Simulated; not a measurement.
# Hf2Te2Ge2, a composed functional: a self-consistent calculation at fixed positions

Program: an electronic-structure code (development build), plane waves with its own PAW datasets. The cell is a known structure type with other elements put in, at an estimated volume. It was generated, and needn't be a real material.

## Input

Lengths are in Å, energies in eV and positions fractional. Keys for the starting density, mixing and convergence are left out.

```yaml
crystal:
  lattice:
    - [3.873243, 0.0, 0.0]
    - [0.0, 3.873243, 0.0]
    - [0.0, 0.0, 8.6971]
  atoms:
    - { symbol: Hf, position: [0.0, 0.5, 0.244] }
    - { symbol: Hf, position: [0.5, 0.0, 0.756] }
    - { symbol: Te, position: [0.0, 0.5, 0.623] }
    - { symbol: Te, position: [0.5, 0.0, 0.377] }
    - { symbol: Ge, position: [0.0, 0.0, 0.0] }
    - { symbol: Ge, position: [0.5, 0.5, 0.0] }
kpoints:
  mp_grid: { grid: [5, 5, 2], shift: [0.5, 0.5, 0.0] }
magnetization:
  spin_polarized: false
scf:
  occupations: { method: fermi_dirac }
  lower_state_search: "off"
hamiltonian:
  pseudopotentials: { kind: paw }
  xc: { exchange: { slater: 0.27, rpw86: 0.73 }, correlation: pbe }
basis:
  ecutwfc: 420
```

## Result

- Free energy: -53867.6018 eV per cell, -8977.9336 eV per atom (its zero depends on the PAW datasets)
- Energy extrapolated to zero smearing: -53867.5636 eV per cell
- Valence electrons: 112
- k-points at the start of the run: 12
- Spin: not polarised

Electrons near each atom are the smooth valence density's integral over a sphere (radii in Å: Hf 1.40, Te 1.40, Ge 1.40). The spheres may overlap, only waves up to 11 Å⁻¹ are summed, and the values aren't ionic charges.

| Atom | Electrons |
|---|---|
| Hf 1 | 23.94 |
| Hf 2 | 23.94 |
| Te 3 | 14.25 |
| Te 4 | 14.25 |
| Ge 5 | 13.06 |
| Ge 6 | 13.06 |

Long-wave Fourier components of the smooth valence density, as its integral over the cell times exp(-iG·r), in electrons:

| h k l | d, Å | Re | Im |
|---|---|---|---|
| 0 0 1 | 8.697 | 7.16 | 0.00 |
| 0 0 2 | 4.349 | -18.2 | 0.00 |
| 0 1 1 | 3.538 | 0.00 | 23.3 |
| 0 1 -1 | 3.538 | 0.00 | -23.3 |
| 1 0 1 | 3.538 | 0.00 | -23.3 |
| 1 0 -1 | 3.538 | 0.00 | 23.3 |
| 0 0 3 | 2.899 | 27.3 | 0.00 |
| 0 1 2 | 2.892 | 0.00 | 20.8 |
| 0 1 -2 | 2.892 | 0.00 | -20.8 |
| 1 0 2 | 2.892 | 0.00 | -20.8 |
| 1 0 -2 | 2.892 | 0.00 | 20.8 |
| 1 1 0 | 2.739 | -31.4 | 0.00 |
| 1 -1 0 | 2.739 | -31.4 | 0.00 |
| 1 1 1 | 2.612 | 28.4 | 0.00 |

This state isn't known to be the ground state.
